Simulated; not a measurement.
# Nb4Ru4Sb4, a composed functional: a self-consistent calculation at fixed positions

Program: an electronic-structure code (development build), plane waves with its own PAW datasets. The cell is a known structure type with other elements put in, at an estimated volume. It was generated, and needn't be a real material.

## Input

Lengths are in Å, energies in eV and positions fractional. Keys for the starting density, mixing and convergence are left out.

```yaml
crystal:
  lattice:
    - [6.662076, 0.0, 0.0]
    - [0.0, 3.963157, 0.0]
    - [0.0, 0.0, 7.611902]
  atoms:
    - { symbol: Nb, position: [0.02493, 0.25, 0.67299] }
    - { symbol: Nb, position: [0.47507, 0.75, 0.17299] }
    - { symbol: Nb, position: [0.52493, 0.25, 0.82701] }
    - { symbol: Nb, position: [0.97507, 0.75, 0.32701] }
    - { symbol: Ru, position: [0.14738, 0.25, 0.06272] }
    - { symbol: Ru, position: [0.35262, 0.75, 0.56272] }
    - { symbol: Ru, position: [0.64738, 0.25, 0.43728] }
    - { symbol: Ru, position: [0.85262, 0.75, 0.93728] }
    - { symbol: Sb, position: [0.27439, 0.25, 0.37711] }
    - { symbol: Sb, position: [0.22561, 0.75, 0.87711] }
    - { symbol: Sb, position: [0.77439, 0.25, 0.12289] }
    - { symbol: Sb, position: [0.72561, 0.75, 0.62289] }
kpoints:
  mp_grid: { grid: [3, 5, 3], shift: [0.0, 0.0, 0.5] }
magnetization:
  spin_polarized: false
scf:
  occupations: { method: fermi_dirac }
  lower_state_search: "off"
hamiltonian:
  pseudopotentials: { kind: paw }
  xc:
    exchange: { pbe: { weight: 1.0, kappa: 1.143, mu: 0.1486 } }
    correlation: pbesol
basis:
  ecutwfc: 420
```

## Result

- Free energy: -67145.0390 eV per cell, -5595.4199 eV per atom (its zero depends on the PAW datasets)
- Energy extrapolated to zero smearing: -67144.9396 eV per cell
- Valence electrons: 176
- k-points at the start of the run: 12
- Spin: not polarised

Electrons near each atom are the smooth valence density's integral over a sphere (radii in Å: Nb 1.40, Ru 1.40, Sb 1.40). The spheres may overlap, only waves up to 11 Å⁻¹ are summed, and the values aren't ionic charges.

| Atom | Electrons |
|---|---|
| Nb 1 | 11.31 |
| Nb 2 | 11.31 |
| Nb 3 | 11.31 |
| Nb 4 | 11.31 |
| Ru 5 | 15.59 |
| Ru 6 | 15.59 |
| Ru 7 | 15.59 |
| Ru 8 | 15.59 |
| Sb 9 | 13.79 |
| Sb 10 | 13.79 |
| Sb 11 | 13.79 |
| Sb 12 | 13.79 |

Long-wave Fourier components of the smooth valence density, as the integral over the cell of the density times exp(-iG·r), in electrons:

| h k l | d, Å | Re | Im |
|---|---|---|---|
| 1 0 1 | 5.013 | 16.2 | 0.00 |
| 1 0 -1 | 5.013 | 16.2 | 0.00 |
| 0 0 2 | 3.806 | 14.8 | 0.00 |
| 0 1 1 | 3.515 | -16.8 | 0.00 |
| 0 1 -1 | 3.515 | 16.8 | 0.00 |
| 2 0 0 | 3.331 | -19.9 | 0.00 |
| 1 0 2 | 3.305 | 10.0 | 0.00 |
| 1 0 -2 | 3.305 | -10.0 | 0.00 |
| 1 1 1 | 3.109 | -1.67 | 0.00 |
| 1 1 -1 | 3.109 | -1.67 | 0.00 |
| 1 -1 1 | 3.109 | 1.67 | 0.00 |
| 1 -1 -1 | 3.109 | 1.67 | 0.00 |
| 2 0 1 | 3.052 | 0.54 | 0.00 |
| 2 0 -1 | 3.052 | -0.54 | 0.00 |

This state isn't known to be the ground state.
